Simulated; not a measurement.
# NGd, a composed functional: a self-consistent calculation at fixed positions

Program: an electronic-structure code (development build), plane waves with its own PAW datasets. The cell is a known structure type with other elements put in, at an estimated volume. It was generated, and needn't be a real material.

## Input

Lengths are in Å, energies in eV and positions fractional. Keys for the starting density, mixing and convergence are left out.

```yaml
crystal:
  lattice:
    - [0.0, 2.476656, 2.476656]
    - [2.476656, 0.0, 2.476656]
    - [2.476656, 2.476656, 0.0]
  atoms:
    - { symbol: "N", position: [0.0, 0.0, 0.0] }
    - { symbol: Gd, position: [0.5, 0.5, 0.5], spin: 7.0 }
kpoints:
  mp_grid: { grid: [4, 4, 4], shift: [0, 0, 0] }
magnetization:
  spin_polarized: true
scf:
  occupations: { method: fermi_dirac, width: 0.0292 }
hamiltonian:
  pseudopotentials: { kind: paw }
  xc:
    exchange: hjs_pbesol
    correlation: pbesol
    exx: { coeff: 0.328, omega: 0.271 }
basis:
  ecutwfc: 420
```

## Result

The hybrid ran on the mesh above. Its free energy and density were then corrected to a 6×6×6 mesh, by adding the change that a PBEsol run showed between the two meshes.

- Free energy: -9651.2741 eV per cell, -4825.6371 eV per atom (its zero depends on the PAW datasets)
- Valence electrons: 23
- k-points at the start of the run: 8
- Spin: collinear
- Total spin moment of the cell: about 7.0 μB

Electrons near each atom are the smooth valence density's integral over a sphere (radii in Å: N 1.02, Gd 1.40). The spheres may overlap, only waves up to 11 Å⁻¹ are summed, and the values aren't ionic charges. The spin moments are the program's own, from other spheres that don't overlap.

| Atom | Electrons | Spin moment, μB |
|---|---|---|
| N 1 | 4.85 | -0.17 |
| Gd 2 | 15.81 | 6.96 |

Long-wave Fourier components of the smooth valence density, as its integral over the cell times exp(-iG·r), in electrons:

| h k l | d, Å | Re | Im |
|---|---|---|---|
| 0 0 1 | 2.860 | -6.60 | 0.00 |
| 0 1 0 | 2.860 | -6.60 | 0.00 |
| 1 0 0 | 2.860 | -6.60 | 0.00 |
| 1 1 1 | 2.860 | -6.60 | 0.00 |
| 0 1 1 | 2.477 | 11.6 | 0.00 |
| 1 0 1 | 2.477 | 11.6 | 0.00 |
| 1 1 0 | 2.477 | 11.6 | 0.00 |
| 0 1 -1 | 1.751 | 6.61 | 0.00 |
| 1 0 -1 | 1.751 | 6.61 | 0.00 |
| 1 1 2 | 1.751 | 6.61 | 0.00 |
| 1 -1 0 | 1.751 | 6.61 | 0.00 |
| 1 2 1 | 1.751 | 6.61 | 0.00 |
| 2 1 1 | 1.751 | 6.61 | 0.00 |
| 0 1 2 | 1.494 | -2.64 | 0.00 |

This state isn't known to be the ground state.
